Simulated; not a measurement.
# Rb8Sb8, r2SCAN: a self-consistent calculation at fixed positions

Program: an electronic-structure code (development build), plane waves with its own PAW datasets. The cell matches entry 7221396 of the Crystallography Open Database, at 1.036 times its volume per atom.

## Input

Lengths are in Å, energies in eV and positions fractional. Keys for the starting density, mixing and convergence are left out.

```yaml
crystal:
  lattice:
    - [7.40128413, 0.0, 0.0]
    - [0.0, 7.28189227, 0.0]
    - [0.0, 0.0, 12.96615942]
  atoms:
    - { symbol: Rb, position: [0.1472, 0.6574, 0.3331] }
    - { symbol: Rb, position: [0.3528, 0.3426, 0.8331] }
    - { symbol: Rb, position: [0.6472, 0.8426, 0.6669] }
    - { symbol: Rb, position: [0.8528, 0.1574, 0.1669] }
    - { symbol: Sb, position: [0.3051, 0.1603, 0.2841] }
    - { symbol: Sb, position: [0.1949, 0.8397, 0.7841] }
    - { symbol: Sb, position: [0.8051, 0.3397, 0.7159] }
    - { symbol: Sb, position: [0.6949, 0.6603, 0.2159] }
    - { symbol: Rb, position: [0.4057, 0.9244, 0.0366] }
    - { symbol: Rb, position: [0.0943, 0.0756, 0.5366] }
    - { symbol: Rb, position: [0.9057, 0.5756, 0.9634] }
    - { symbol: Rb, position: [0.5943, 0.4244, 0.4634] }
    - { symbol: Sb, position: [0.4201, 0.424, 0.1306] }
    - { symbol: Sb, position: [0.0799, 0.576, 0.6306] }
    - { symbol: Sb, position: [0.9201, 0.076, 0.8694] }
    - { symbol: Sb, position: [0.5799, 0.924, 0.3694] }
kpoints:
  mp_grid: { grid: [3, 3, 2], shift: [0.5, 0.0, 0.0] }
magnetization:
  spin_polarized: false
scf:
  occupations: { method: fermi_dirac }
  lower_state_search: "off"
hamiltonian:
  pseudopotentials: { kind: paw }
  xc: r2scan
basis:
  ecutwfc: 500
```

## Result

- Free energy: -78226.2002 eV per cell, -4889.1375 eV per atom (its zero depends on the PAW datasets)
- Energy extrapolated to zero smearing: -78226.1971 eV per cell
- Valence electrons: 192
- k-points at the start of the run: 8
- Spin: not polarised

Electrons near each atom are the smooth valence density's integral over a sphere (radii in Å: Rb 1.40, Sb 1.40). The spheres may overlap, only waves up to 11 Å⁻¹ are summed, and the values aren't ionic charges.

| Atom | Electrons |
|---|---|
| Rb 1 | 7.46 |
| Rb 2 | 7.46 |
| Rb 3 | 7.46 |
| Rb 4 | 7.46 |
| Sb 5 | 13.10 |
| Sb 6 | 13.10 |
| Sb 7 | 13.10 |
| Sb 8 | 13.10 |
| Rb 9 | 7.46 |
| Rb 10 | 7.46 |
| Rb 11 | 7.46 |
| Rb 12 | 7.46 |
| Sb 13 | 13.07 |
| Sb 14 | 13.07 |
| Sb 15 | 13.07 |
| Sb 16 | 13.07 |

Long-wave Fourier components of the smooth valence density, as its integral over the cell times exp(-iG·r), in electrons:

| h k l | d, Å | Re | Im |
|---|---|---|---|
| 0 0 2 | 6.483 | -40.5 | 0.00 |
| 1 0 1 | 6.428 | 0.00 | 41.7 |
| 1 0 -1 | 6.428 | 0.00 | -41.7 |
| 0 1 1 | 6.349 | 0.00 | -6.21 |
| 0 1 -1 | 6.349 | 0.00 | -6.21 |
| 1 1 0 | 5.191 | 0.00 | -5.18 |
| 1 -1 0 | 5.191 | 0.00 | -5.18 |
| 1 0 2 | 4.877 | 7.04 | 0.00 |
| 1 0 -2 | 4.877 | -7.04 | 0.00 |
| 0 1 2 | 4.842 | 0.00 | 31.1 |
| 0 1 -2 | 4.842 | 0.00 | -31.1 |
| 1 1 1 | 4.819 | 13.3 | 28.9 |
| 1 1 -1 | 4.819 | 13.3 | -28.9 |
| 1 -1 1 | 4.819 | 13.3 | -28.9 |

This state isn't known to be the ground state.
